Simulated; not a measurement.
# SrTe, a composed functional: a self-consistent calculation at fixed positions

Program: an electronic-structure code (development build), plane waves with its own PAW datasets. The cell is a known structure type with other elements put in, at an estimated volume. It was generated, and needn't be a real material.

## Input

Lengths are in Å, energies in eV and positions fractional. Keys for the starting density, mixing and convergence are left out.

```yaml
crystal:
  lattice:
    - [0.0, 3.372954, 3.372954]
    - [3.372954, 0.0, 3.372954]
    - [3.372954, 3.372954, 0.0]
  atoms:
    - { symbol: Sr, position: [0.0, 0.0, 0.0] }
    - { symbol: Te, position: [0.5, 0.5, 0.5] }
kpoints:
  mp_grid: { grid: [5, 5, 5], shift: [0.0, 0.0, 0.0] }
magnetization:
  spin_polarized: false
scf:
  occupations: { method: fermi_dirac }
  lower_state_search: "off"
hamiltonian:
  pseudopotentials: { kind: paw }
  xc: { exchange: { pbe: 0.41, b88: 0.59 }, correlation: pbe }
basis:
  ecutwfc: 420
```

## Result

- Free energy: -10548.0564 eV per cell, -5274.0282 eV per atom (its zero depends on the PAW datasets)
- Energy extrapolated to zero smearing: -10548.0564 eV per cell
- Valence electrons: 26
- k-points at the start of the run: 10
- Spin: not polarised

Electrons near each atom are the smooth valence density's integral over a sphere (radii in Å: Sr 1.40, Te 1.40). The spheres may overlap, only waves up to 11 Å⁻¹ are summed, and the values aren't ionic charges.

| Atom | Electrons |
|---|---|
| Sr 1 | 7.99 |
| Te 2 | 14.21 |

Long-wave Fourier components of the smooth valence density, as its integral over the cell times exp(-iG·r), in electrons:

| h k l | d, Å | Re | Im |
|---|---|---|---|
| 0 0 1 | 3.895 | -5.56 | 0.00 |
| 0 1 0 | 3.895 | -5.56 | 0.00 |
| 1 0 0 | 3.895 | -5.56 | 0.00 |
| 1 1 1 | 3.895 | -5.56 | 0.00 |
| 0 1 1 | 3.373 | 15.6 | 0.00 |
| 1 0 1 | 3.373 | 15.6 | 0.00 |
| 1 1 0 | 3.373 | 15.6 | 0.00 |
| 0 1 -1 | 2.385 | 10.7 | 0.00 |
| 1 0 -1 | 2.385 | 10.7 | 0.00 |
| 1 1 2 | 2.385 | 10.7 | 0.00 |
| 1 2 1 | 2.385 | 10.7 | 0.00 |
| 1 -1 0 | 2.385 | 10.7 | 0.00 |
| 2 1 1 | 2.385 | 10.7 | 0.00 |
| 0 1 2 | 2.034 | -3.59 | 0.00 |

This state isn't known to be the ground state.
